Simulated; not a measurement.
# Zr8Cu8Si7B, r2SCAN +U: a self-consistent calculation at fixed positions

Program: an electronic-structure code (development build), plane waves with its own PAW datasets. The cell is a crystal's, with a point defect. It was generated, and needn't be a real material.

## Input

Lengths are in Å, energies in eV and positions fractional. Keys for the starting density, mixing and convergence are left out.

```yaml
crystal:
  lattice:
    - [7.649482, 0.074782, -0.182193]
    - [-3.759978, 6.653438, 0.211838]
    - [3.650579, 0.170666, 7.270061]
  atoms:
    - { symbol: Zr, position: [0.025788, 0.013194, 0.005615] }
    - { symbol: Zr, position: [0.021038, 0.519272, 0.008295] }
    - { symbol: Zr, position: [0.490172, 0.981471, 0.005875] }
    - { symbol: Zr, position: [0.513943, 0.498446, 0.983595] }
    - { symbol: Zr, position: [0.245268, 0.005952, 0.512988] }
    - { symbol: Zr, position: [0.26455, 0.506952, 0.495014] }
    - { symbol: Zr, position: [0.732852, 0.983252, 0.493103] }
    - { symbol: Zr, position: [0.757184, 0.476222, 0.504389] }
    - { symbol: Cu, position: [0.024773, 0.331657, 0.266712] }
    - { symbol: Cu, position: [0.041897, 0.849182, 0.264116] }
    - { symbol: Cu, position: [0.538312, 0.350576, 0.278401] }
    - { symbol: Cu, position: [0.531495, 0.825988, 0.245234] }
    - { symbol: Cu, position: [0.486939, 0.150509, 0.724486] }
    - { symbol: Cu, position: [0.454126, 0.655087, 0.75377] }
    - { symbol: Cu, position: [0.954652, 0.154871, 0.739288] }
    - { symbol: Cu, position: [0.950528, 0.651831, 0.74559] }
    - { symbol: Si, position: [0.296172, 0.345202, 0.760432] }
    - { symbol: Si, position: [0.289866, 0.851891, 0.755405] }
    - { symbol: Si, position: [0.785603, 0.326839, 0.763892] }
    - { symbol: B, position: [0.796239, 0.854527, 0.74367] }
    - { symbol: Si, position: [0.230215, 0.169818, 0.233706] }
    - { symbol: Si, position: [0.210139, 0.660346, 0.24763] }
    - { symbol: Si, position: [0.712959, 0.168919, 0.226365] }
    - { symbol: Si, position: [0.709941, 0.652914, 0.237178] }
kpoints:
  mp_grid: { grid: [3, 3, 3], shift: [0.5, 0.5, 0.5] }
magnetization:
  spin_polarized: false
scf:
  occupations: { method: fermi_dirac, width: 0.0216 }
  lower_state_search: "off"
hamiltonian:
  pseudopotentials: { kind: paw }
  xc: r2scan
  hubbard:
    projectors: all-electron-ortho-atomic
    sites: [{ species: Cu, l: d, u_eff: 1.79 }]
basis:
  ecutwfc: 500
```

## Result

- Free energy: -91249.1092 eV per cell, -3802.0462 eV per atom (its zero depends on the PAW datasets)
- Energy extrapolated to zero smearing: -91249.1014 eV per cell
- Valence electrons: 279
- k-points at the start of the run: 14
- Spin: not polarised

Electrons near each atom are the smooth valence density's integral over a sphere (radii in Å: Zr 1.40, Cu 1.40, Si 1.40, B 1.15). The spheres may overlap, only waves up to 11 Å⁻¹ are summed, and the values aren't ionic charges.

| Atom | Electrons |
|---|---|
| Zr 1 | 9.95 |
| Zr 2 | 9.99 |
| Zr 3 | 9.99 |
| Zr 4 | 9.96 |
| Zr 5 | 9.92 |
| Zr 6 | 9.93 |
| Zr 7 | 9.89 |
| Zr 8 | 10.01 |
| Cu 9 | 19.25 |
| Cu 10 | 19.24 |
| Cu 11 | 19.41 |
| Cu 12 | 19.30 |
| Cu 13 | 19.46 |
| Cu 14 | 19.21 |
| Cu 15 | 19.15 |
| Cu 16 | 19.08 |
| Si 17 | 3.91 |
| Si 18 | 4.08 |
| Si 19 | 4.04 |
| B 20 | 2.55 |
| Si 21 | 3.90 |
| Si 22 | 3.97 |
| Si 23 | 3.81 |
| Si 24 | 3.99 |

Eigenvalues of the Hubbard occupation matrices (for one spin):

- Cu 9 3d: 0.96 0.96 0.97 0.97 0.98
- Cu 10 3d: 0.96 0.96 0.97 0.97 0.98
- Cu 11 3d: 0.95 0.96 0.97 0.97 0.98
- Cu 12 3d: 0.96 0.96 0.97 0.97 0.98
- Cu 13 3d: 0.96 0.96 0.97 0.97 0.98
- Cu 14 3d: 0.95 0.96 0.97 0.97 0.98
- Cu 15 3d: 0.95 0.96 0.97 0.97 0.98
- Cu 16 3d: 0.96 0.96 0.97 0.97 0.98

Long-wave Fourier components of the smooth valence density, as the integral over the cell of the density times exp(-iG·r), in electrons:

| h k l | d, Å | Re | Im |
|---|---|---|---|
| 0 0 1 | 7.351 | -8.73 | -0.25 |
| 0 1 0 | 6.686 | -0.72 | 0.52 |
| 1 0 0 | 6.148 | -2.68 | 1.07 |
| 1 -1 0 | 6.141 | -3.27 | 0.91 |
| 1 0 1 | 6.040 | -1.91 | -4.83 |
| 1 -1 1 | 5.875 | 1.23 | -0.30 |
| 0 1 1 | 5.040 | 0.69 | 7.75 |
| 0 1 -1 | 4.858 | -1.03 | 6.84 |
| 1 -1 -1 | 4.046 | 0.15 | 7.44 |
| 1 0 -1 | 4.000 | 3.77 | -0.67 |
| 1 0 2 | 3.911 | -1.14 | -5.18 |
| 1 -1 2 | 3.822 | -0.01 | 2.79 |
| 2 -1 1 | 3.821 | 0.87 | 6.35 |
| 1 1 1 | 3.764 | -5.96 | -6.65 |

This state isn't known to be the ground state.
